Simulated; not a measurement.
# Ge2Zn2P4, r2SCAN: a self-consistent calculation at fixed positions

Program: an electronic-structure code (development build), plane waves with its own PAW datasets. The cell is strained, with displaced atoms. It was generated, and needn't be a real material.

## Input

Lengths are in Å, energies in eV and positions fractional. Keys for the starting density, mixing and convergence are left out.

```yaml
crystal:
  lattice:
    - [-0.004434, 5.519354, 0.013082]
    - [5.500812, -0.004434, 0.004131]
    - [2.744119, 2.74457, -5.42926]
  atoms:
    - { symbol: Ge, position: [0.565984, 0.563606, 0.953308] }
    - { symbol: Ge, position: [0.299413, 0.778657, 0.416975] }
    - { symbol: Zn, position: [0.963582, 0.973248, 0.058892] }
    - { symbol: Zn, position: [0.764396, 0.275479, 0.541574] }
    - { symbol: P, position: [0.433086, 0.466542, 0.680806] }
    - { symbol: P, position: [0.599219, 0.114649, 0.254077] }
    - { symbol: P, position: [0.88743, 0.892396, 0.70657] }
    - { symbol: P, position: [0.137322, 0.645939, 0.23992] }
kpoints:
  mp_grid: { grid: [4, 4, 4], shift: [0.0, 0.5, 0.0] }
magnetization:
  spin_polarized: false
scf:
  occupations: { method: fermi_dirac, width: 0.0192 }
  lower_state_search: "off"
hamiltonian:
  pseudopotentials: { kind: paw }
  xc: r2scan
basis:
  ecutwfc: 500
```

## Result

- Free energy: -18292.5356 eV per cell, -2286.5670 eV per atom (its zero depends on the PAW datasets)
- Energy extrapolated to zero smearing: -18292.5356 eV per cell
- Valence electrons: 72
- k-points at the start of the run: 32
- Spin: not polarised

Electrons near each atom are the smooth valence density's integral over a sphere (radii in Å: Ge 1.40, Zn 1.40, P 1.39). The spheres may overlap, only waves up to 11 Å⁻¹ are summed, and the values aren't ionic charges.

| Atom | Electrons |
|---|---|
| Ge 1 | 13.18 |
| Ge 2 | 13.65 |
| Zn 3 | 11.41 |
| Zn 4 | 11.63 |
| P 5 | 4.68 |
| P 6 | 4.85 |
| P 7 | 4.87 |
| P 8 | 4.95 |

Long-wave Fourier components of the smooth valence density, as the integral over the cell of the density times exp(-iG·r), in electrons:

| h k l | d, Å | Re | Im |
|---|---|---|---|
| 0 0 1 | 5.438 | -1.69 | -3.99 |
| 1 0 0 | 4.931 | -4.62 | 6.26 |
| 1 0 1 | 4.912 | -8.18 | 1.88 |
| 0 1 0 | 4.912 | -0.41 | 9.68 |
| 0 1 1 | 4.906 | 5.99 | -3.58 |
| 1 -1 0 | 3.899 | 0.08 | 1.43 |
| 1 1 1 | 3.893 | 0.06 | 0.40 |
| 1 -1 -1 | 3.172 | 32.7 | -10.6 |
| 1 1 0 | 3.172 | 33.8 | -3.42 |
| 1 -1 1 | 3.165 | 33.3 | 9.88 |
| 1 1 2 | 3.159 | 33.1 | -13.9 |
| 1 0 -1 | 3.037 | 9.54 | 8.95 |
| 0 1 -1 | 3.029 | -6.47 | 12.1 |
| 0 1 2 | 3.025 | -15.0 | -6.89 |

This state isn't known to be the ground state.
